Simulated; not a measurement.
# Ir4Y2Si4AgAsSe2, r2SCAN: a self-consistent calculation at fixed positions

Program: an electronic-structure code (development build), plane waves with its own PAW datasets. The cell is a stack of two films. It was generated, and needn't be a real material.

## Input

Lengths are in Å, energies in eV and positions fractional. Keys for the starting density, mixing and convergence are left out.

```yaml
crystal:
  lattice:
    - [8.680339, -0.030106, -0.055599]
    - [0.564581, -4.019096, -0.006427]
    - [-0.053401, 0.005999, 8.245182]
  atoms:
    - { symbol: Ir, position: [0.292392, 0.410858, 0.149338] }
    - { symbol: Ir, position: [0.285619, 0.895296, 0.464084] }
    - { symbol: Ir, position: [0.927059, 0.374966, 0.45176] }
    - { symbol: Ir, position: [0.683783, 0.871512, 0.153902] }
    - { symbol: "Y", position: [0.53915, 0.407401, 0.453491] }
    - { symbol: "Y", position: [0.051408, 0.873571, 0.147726] }
    - { symbol: Si, position: [0.787503, 0.392907, 0.1313] }
    - { symbol: Si, position: [0.786152, 0.889608, 0.451641] }
    - { symbol: Si, position: [0.164729, 0.366661, 0.459418] }
    - { symbol: Si, position: [0.432067, 0.870548, 0.154562] }
    - { symbol: Ag, position: [0.74381, 0.913102, 0.847305] }
    - { symbol: As, position: [0.300176, 0.626068, 0.682487] }
    - { symbol: Se, position: [0.053038, 0.280077, 0.776046] }
    - { symbol: Se, position: [0.444948, 0.600562, 0.941447] }
kpoints:
  mp_grid: { grid: [2, 5, 3], shift: [0.0, 0.0, 0.5] }
magnetization:
  spin_polarized: false
scf:
  occupations: { method: fermi_dirac }
  lower_state_search: "off"
hamiltonian:
  pseudopotentials: { kind: paw }
  xc: r2scan
basis:
  ecutwfc: 500
```

## Result

- Free energy: -81494.3197 eV per cell, -5821.0228 eV per atom (its zero depends on the PAW datasets)
- Energy extrapolated to zero smearing: -81494.2116 eV per cell
- Valence electrons: 172
- k-points at the start of the run: 16
- Spin: not polarised

Electrons near each atom are the smooth valence density's integral over a sphere (radii in Å: Ir 1.40, Y 1.40, Si 1.40, Ag 1.40, As 1.40, Se 1.40). The spheres may overlap, only waves up to 11 Å⁻¹ are summed, and the values aren't ionic charges.

| Atom | Electrons |
|---|---|
| Ir 1 | 16.30 |
| Ir 2 | 16.67 |
| Ir 3 | 16.33 |
| Ir 4 | 16.62 |
| Y 5 | 8.87 |
| Y 6 | 8.85 |
| Si 7 | 4.07 |
| Si 8 | 3.63 |
| Si 9 | 4.85 |
| Si 10 | 4.49 |
| Ag 11 | 17.92 |
| As 12 | 14.64 |
| Se 13 | 14.79 |
| Se 14 | 15.43 |

Long-wave Fourier components of the smooth valence density, as its integral over the cell times exp(-iG·r), in electrons:

| h k l | d, Å | Re | Im |
|---|---|---|---|
| 1 0 0 | 8.591 | -4.84 | -13.2 |
| 0 0 1 | 8.245 | 3.04 | -3.87 |
| 1 0 -1 | 5.986 | -16.3 | 7.92 |
| 1 0 1 | 5.912 | -12.0 | 19.9 |
| 2 0 0 | 4.296 | -19.8 | 13.0 |
| 0 0 2 | 4.122 | 4.28 | 2.28 |
| 0 1 0 | 4.017 | -9.83 | 13.4 |
| 1 1 0 | 3.856 | 3.59 | 0.06 |
| 2 0 -1 | 3.829 | -0.31 | -13.6 |
| 2 0 1 | 3.790 | -3.28 | -7.30 |
| 1 0 -2 | 3.735 | 4.96 | -4.48 |
| 1 0 2 | 3.699 | -31.7 | 1.46 |
| 0 1 -1 | 3.613 | 5.73 | 17.0 |
| 0 1 1 | 3.609 | 5.33 | 10.6 |

This state isn't known to be the ground state.
